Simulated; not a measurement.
# BaHGeGa, HSE06: a self-consistent calculation at fixed positions

Program: an electronic-structure code (development build), plane waves with its own PAW datasets. The cell is a known structure type with other elements put in, at an estimated volume. It was generated, and needn't be a real material.

## Input

Lengths are in Å, energies in eV and positions fractional. Keys for the starting density, mixing and convergence are left out.

```yaml
crystal:
  lattice:
    - [4.402269, 0.0, 0.0]
    - [-2.201135, 3.812481, 0.0]
    - [0.0, 0.0, 5.181146]
  atoms:
    - { symbol: Ba, position: [0.0, 0.0, 0.0] }
    - { symbol: H, position: [0.6667, 0.3333, 0.9056] }
    - { symbol: Ge, position: [0.3333, 0.6667, 0.4402] }
    - { symbol: Ga, position: [0.6667, 0.3333, 0.5585] }
kpoints:
  mp_grid: { grid: [3, 3, 3], shift: [0, 0, 0] }
magnetization:
  spin_polarized: false
scf:
  occupations: { method: fermi_dirac }
hamiltonian:
  pseudopotentials: { kind: paw }
  xc: hse06
basis:
  ecutwfc: 420
```

## Result

The hybrid ran on the mesh above. Its free energy and density were then corrected to a 5×5×4 mesh, by adding the change that a PBE run showed between the two meshes.

- Free energy: -14051.7356 eV per cell, -3512.9339 eV per atom (its zero depends on the PAW datasets)
- Valence electrons: 38
- k-points at the start of the run: 10
- Spin: not polarised

Electrons near each atom are the smooth valence density's integral over a sphere (radii in Å: Ba 1.40, H 0.66, Ge 1.40, Ga 1.40). The spheres may overlap, only waves up to 11 Å⁻¹ are summed, and the values aren't ionic charges.

| Atom | Electrons |
|---|---|
| Ba 1 | 7.37 |
| H 2 | 0.67 |
| Ge 3 | 12.94 |
| Ga 4 | 12.04 |

Long-wave Fourier components of the smooth valence density, as its integral over the cell times exp(-iG·r), in electrons:

| h k l | d, Å | Re | Im |
|---|---|---|---|
| 0 0 1 | 5.181 | -14.4 | 0.08 |
| 0 1 0 | 3.812 | -6.13 | 0.01 |
| 1 0 0 | 3.812 | -6.13 | -0.01 |
| 1 -1 0 | 3.812 | -6.14 | 0.01 |
| 0 1 1 | 3.071 | 18.5 | -1.05 |
| 0 1 -1 | 3.071 | 5.71 | -0.98 |
| 1 0 1 | 3.071 | 5.71 | 0.98 |
| 1 0 -1 | 3.071 | 18.5 | 1.05 |
| 1 -1 1 | 3.071 | 18.5 | -1.05 |
| 1 -1 -1 | 3.071 | 5.72 | -0.98 |
| 0 0 2 | 2.591 | 15.3 | 1.00 |
| 1 1 0 | 2.201 | 17.3 | 0.00 |
| 1 -2 0 | 2.201 | 17.3 | 0.00 |
| 2 -1 0 | 2.201 | 17.3 | 0.00 |

This state isn't known to be the ground state.
